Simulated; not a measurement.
# Ti6Hg2, PBE: a self-consistent calculation at fixed positions

Program: an electronic-structure code (development build), plane waves with its own PAW datasets. The cell is strained, with displaced atoms. It was generated, and needn't be a real material.

## Input

Lengths are in Å, energies in eV and positions fractional. Keys for the starting density, mixing and convergence are left out.

```yaml
crystal:
  lattice:
    - [5.490511, 0.017571, -0.009652]
    - [0.017571, 5.096074, -0.068302]
    - [-0.009652, -0.068302, 5.146164]
  atoms:
    - { symbol: Ti, position: [0.258906, 0.002678, 0.505945] }
    - { symbol: Ti, position: [0.496816, 0.755837, 0.983401] }
    - { symbol: Ti, position: [0.747576, 0.99356, 0.522624] }
    - { symbol: Ti, position: [0.486552, 0.235029, 0.004906] }
    - { symbol: Ti, position: [0.999518, 0.489216, 0.752613] }
    - { symbol: Ti, position: [0.986812, 0.495582, 0.247652] }
    - { symbol: Hg, position: [0.978826, 0.0153, 0.00483] }
    - { symbol: Hg, position: [0.49755, 0.497107, 0.492809] }
kpoints:
  mp_grid: { grid: [4, 4, 4], shift: [0.5, 0.0, 0.5] }
magnetization:
  spin_polarized: false
scf:
  occupations: { method: fermi_dirac }
  lower_state_search: "off"
hamiltonian:
  pseudopotentials: { kind: paw }
  xc: pbe
basis:
  ecutwfc: 420
```

## Result

- Free energy: -42625.4673 eV per cell, -5328.1834 eV per atom (its zero depends on the PAW datasets)
- Energy extrapolated to zero smearing: -42625.3196 eV per cell
- Valence electrons: 112
- k-points at the start of the run: 32
- Spin: not polarised

Electrons near each atom are the smooth valence density's integral over a sphere (radii in Å: Ti 1.40, Hg 1.40). The spheres may overlap, only waves up to 11 Å⁻¹ are summed, and the values aren't ionic charges.

| Atom | Electrons |
|---|---|
| Ti 1 | 10.83 |
| Ti 2 | 10.92 |
| Ti 3 | 10.86 |
| Ti 4 | 10.94 |
| Ti 5 | 10.90 |
| Ti 6 | 10.89 |
| Hg 7 | 18.89 |
| Hg 8 | 18.87 |

Long-wave Fourier components of the smooth valence density, as its integral over the cell times exp(-iG·r), in electrons:

| h k l | d, Å | Re | Im |
|---|---|---|---|
| 1 0 0 | 5.490 | -0.88 | 1.84 |
| 0 0 1 | 5.145 | 0.36 | 1.25 |
| 0 1 0 | 5.095 | 1.24 | -2.60 |
| 1 0 -1 | 3.761 | 13.1 | 1.77 |
| 1 0 1 | 3.748 | 12.7 | 0.93 |
| 1 1 0 | 3.747 | 9.39 | -0.65 |
| 1 -1 0 | 3.722 | 11.0 | 3.35 |
| 0 1 -1 | 3.669 | 13.7 | -3.10 |
| 0 1 1 | 3.573 | 11.7 | 0.41 |
| 1 1 -1 | 3.061 | -0.69 | 1.06 |
| 1 -1 1 | 3.041 | -3.50 | 1.94 |
| 1 1 1 | 2.998 | -0.75 | -1.03 |
| 1 -1 -1 | 2.992 | 1.60 | 3.85 |
| 2 0 0 | 2.745 | 36.3 | 6.51 |

This state isn't known to be the ground state.
